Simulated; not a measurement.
# I2NaO4F4, r2SCAN: a self-consistent calculation at fixed positions

Program: an electronic-structure code (development build), plane waves with its own PAW datasets. The cell is a crystal's, with a point defect. It was generated, and needn't be a real material.

## Input

Lengths are in Å, energies in eV and positions fractional. Keys for the starting density, mixing and convergence are left out.

```yaml
crystal:
  lattice:
    - [3.522322, 3.617137, -0.002215]
    - [3.504657, -3.60031, 0.055211]
    - [-0.05622, 0.058032, -7.524673]
  atoms:
    - { symbol: I, position: [0.533304, 0.465255, 0.744112] }
    - { symbol: I, position: [0.460461, 0.536643, 0.253256] }
    - { symbol: Na, position: [0.005823, 0.99842, 0.49703] }
    - { symbol: O, position: [0.683375, 0.315338, 0.939832] }
    - { symbol: O, position: [0.30534, 0.689391, 0.438938] }
    - { symbol: O, position: [0.306643, 0.701066, 0.062815] }
    - { symbol: O, position: [0.697058, 0.309258, 0.566092] }
    - { symbol: F, position: [0.247155, 0.17075, 0.753915] }
    - { symbol: F, position: [0.763115, 0.824894, 0.248862] }
    - { symbol: F, position: [0.179917, 0.241933, 0.258736] }
    - { symbol: F, position: [0.824779, 0.756362, 0.749444] }
kpoints:
  mp_grid: { grid: [4, 4, 3], shift: [0.5, 0.5, 0.5] }
magnetization:
  spin_polarized: false
scf:
  occupations: { method: cold, width: 0.0821 }
  lower_state_search: "off"
hamiltonian:
  pseudopotentials: { kind: paw }
  xc: r2scan
basis:
  ecutwfc: 500
```

## Result

- Free energy: -22047.2231 eV per cell, -2004.2930 eV per atom (its zero depends on the PAW datasets)
- Energy extrapolated to zero smearing: -22047.2271 eV per cell
- Valence electrons: 95
- k-points at the start of the run: 24
- Spin: not polarised

Electrons near each atom are the smooth valence density's integral over a sphere (radii in Å: I 1.40, Na 1.40, O 0.95, F 0.96). The spheres may overlap, only waves up to 11 Å⁻¹ are summed, and the values aren't ionic charges.

| Atom | Electrons |
|---|---|
| I 1 | 15.77 |
| I 2 | 15.69 |
| Na 3 | 8.35 |
| O 4 | 5.59 |
| O 5 | 5.76 |
| O 6 | 5.57 |
| O 7 | 5.77 |
| F 8 | 6.69 |
| F 9 | 6.68 |
| F 10 | 6.70 |
| F 11 | 6.69 |

Long-wave Fourier components of the smooth valence density, as its integral over the cell times exp(-iG·r), in electrons:

| h k l | d, Å | Re | Im |
|---|---|---|---|
| 0 0 1 | 7.523 | -9.23 | -0.07 |
| 1 0 0 | 5.047 | -19.4 | -0.96 |
| 0 1 0 | 5.022 | -19.2 | 0.51 |
| 0 1 -1 | 4.219 | -17.9 | 0.58 |
| 1 0 1 | 4.192 | -18.9 | -0.19 |
| 1 0 -1 | 4.191 | 4.46 | 0.95 |
| 0 1 1 | 4.136 | 4.95 | 0.00 |
| 0 0 2 | 3.762 | -25.5 | 0.38 |
| 1 -1 0 | 3.608 | 34.2 | -1.05 |
| 1 1 0 | 3.513 | 27.9 | 0.18 |
| 1 -1 1 | 3.274 | 15.8 | -0.53 |
| 1 -1 -1 | 3.234 | -30.2 | -0.35 |
| 1 1 -1 | 3.202 | -7.87 | 0.25 |
| 1 1 1 | 3.165 | -6.92 | -0.01 |

This state isn't known to be the ground state.
